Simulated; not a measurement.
# Br2F2Sc2, PBE: a self-consistent calculation at fixed positions

Program: an electronic-structure code (development build), plane waves with its own PAW datasets. The cell is a known structure type with other elements put in, at an estimated volume. It was generated, and needn't be a real material.

## Input

Lengths are in Å, energies in eV and positions fractional. Keys for the starting density, mixing and convergence are left out.

```yaml
crystal:
  lattice:
    - [3.577578, 0.0, 0.0]
    - [0.0, 3.984458, 0.0]
    - [0.0, 0.0, 8.766352]
  atoms:
    - { symbol: Br, position: [0.25, 0.25, 0.16758] }
    - { symbol: Br, position: [0.75, 0.75, 0.83242] }
    - { symbol: F, position: [0.75, 0.75, 0.4679] }
    - { symbol: F, position: [0.25, 0.25, 0.5321] }
    - { symbol: Sc, position: [0.75, 0.25, 0.39341] }
    - { symbol: Sc, position: [0.25, 0.75, 0.60659] }
kpoints:
  mp_grid: { grid: [5, 5, 2], shift: [0.5, 0.0, 0.5] }
magnetization:
  spin_polarized: false
scf:
  occupations: { method: fermi_dirac }
  lower_state_search: "off"
hamiltonian:
  pseudopotentials: { kind: paw }
  xc: pbe
basis:
  ecutwfc: 420
```

## Result

- Free energy: -11461.8088 eV per cell, -1910.3015 eV per atom (its zero depends on the PAW datasets)
- Energy extrapolated to zero smearing: -11461.6889 eV per cell
- Valence electrons: 50
- k-points at the start of the run: 9
- Spin: not polarised

Electrons near each atom are the smooth valence density's integral over a sphere (radii in Å: Br 1.40, F 0.96, Sc 1.40). The spheres may overlap, only waves up to 11 Å⁻¹ are summed, and the values aren't ionic charges.

| Atom | Electrons |
|---|---|
| Br 1 | 6.11 |
| Br 2 | 6.11 |
| F 3 | 6.81 |
| F 4 | 6.81 |
| Sc 5 | 9.90 |
| Sc 6 | 9.90 |

Long-wave Fourier components of the smooth valence density, as its integral over the cell times exp(-iG·r), in electrons:

| h k l | d, Å | Re | Im |
|---|---|---|---|
| 0 0 1 | 8.766 | -22.7 | 0.00 |
| 0 0 2 | 4.383 | 10.3 | 0.00 |
| 0 1 1 | 3.627 | -13.5 | 0.00 |
| 0 1 -1 | 3.627 | 13.5 | 0.00 |
| 1 0 1 | 3.312 | 4.76 | 0.00 |
| 1 0 -1 | 3.312 | -4.76 | 0.00 |
| 0 1 2 | 2.948 | 3.44 | 0.00 |
| 0 1 -2 | 2.948 | -3.44 | 0.00 |
| 0 0 3 | 2.922 | -9.03 | 0.00 |
| 1 0 2 | 2.772 | -19.8 | 0.00 |
| 1 0 -2 | 2.772 | 19.8 | 0.00 |
| 1 1 0 | 2.662 | -3.00 | 0.00 |
| 1 -1 0 | 2.662 | 3.00 | 0.00 |
| 1 1 1 | 2.547 | -0.90 | 0.00 |

This state isn't known to be the ground state.
